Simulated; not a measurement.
# Na2SO4F, r2SCAN: a self-consistent calculation at fixed positions

Program: an electronic-structure code (development build), plane waves with its own PAW datasets. The cell is a crystal's, with a point defect. It was generated, and needn't be a real material.

## Input

Lengths are in Å, energies in eV and positions fractional. Keys for the starting density, mixing and convergence are left out.

```yaml
crystal:
  lattice:
    - [4.903959, -0.015023, 0.077271]
    - [-0.169057, 4.717512, -0.112235]
    - [-0.076361, -0.262253, 5.017215]
  atoms:
    - { symbol: Na, position: [0.513355, 0.488681, 0.996022] }
    - { symbol: Na, position: [0.492032, 0.978297, 0.504965] }
    - { symbol: S, position: [0.501744, 0.49234, 0.477661] }
    - { symbol: O, position: [0.304916, 0.305671, 0.325505] }
    - { symbol: O, position: [0.691224, 0.673942, 0.331244] }
    - { symbol: O, position: [0.332477, 0.664227, 0.689545] }
    - { symbol: O, position: [0.697141, 0.341932, 0.661719] }
    - { symbol: F, position: [0.986427, 0.963712, 0.018623] }
kpoints:
  mp_grid: { grid: [4, 4, 4], shift: [0.5, 0.0, 0.0] }
magnetization:
  spin_polarized: false
scf:
  occupations: { method: fermi_dirac, width: 0.0246 }
  lower_state_search: "off"
hamiltonian:
  pseudopotentials: { kind: paw }
  xc: r2scan
basis:
  ecutwfc: 500
```

## Result

- Free energy: -6962.2074 eV per cell, -870.2759 eV per atom (its zero depends on the PAW datasets)
- Energy extrapolated to zero smearing: -6962.1864 eV per cell
- Valence electrons: 55
- k-points at the start of the run: 32
- Spin: not polarised

Electrons near each atom are the smooth valence density's integral over a sphere (radii in Å: Na 1.40, S 1.32, O 0.95, F 0.96). The spheres may overlap, only waves up to 11 Å⁻¹ are summed, and the values aren't ionic charges.

| Atom | Electrons |
|---|---|
| Na 1 | 9.09 |
| Na 2 | 9.43 |
| S 3 | 9.79 |
| O 4 | 5.97 |
| O 5 | 5.99 |
| O 6 | 5.87 |
| O 7 | 5.85 |
| F 8 | 6.48 |

Long-wave Fourier components of the smooth valence density, as its integral over the cell times exp(-iG·r), in electrons:

| h k l | d, Å | Re | Im |
|---|---|---|---|
| 0 0 1 | 5.010 | -7.65 | -0.73 |
| 1 0 0 | 4.901 | -21.1 | 1.26 |
| 0 1 0 | 4.705 | -7.72 | 1.62 |
| 0 1 -1 | 3.567 | -0.69 | 1.96 |
| 1 0 -1 | 3.507 | 12.1 | 1.68 |
| 1 0 1 | 3.499 | 12.0 | -0.84 |
| 1 -1 0 | 3.463 | 12.9 | -1.56 |
| 1 1 0 | 3.329 | 10.8 | -1.09 |
| 0 1 1 | 3.308 | -2.15 | -0.81 |
| 1 -1 1 | 2.923 | 13.2 | -14.7 |
| 1 1 -1 | 2.846 | 14.4 | -8.67 |
| 1 -1 -1 | 2.779 | 15.3 | 11.1 |
| 1 1 1 | 2.705 | 15.5 | 15.1 |
| 0 0 2 | 2.505 | 9.62 | -0.46 |

This state isn't known to be the ground state.
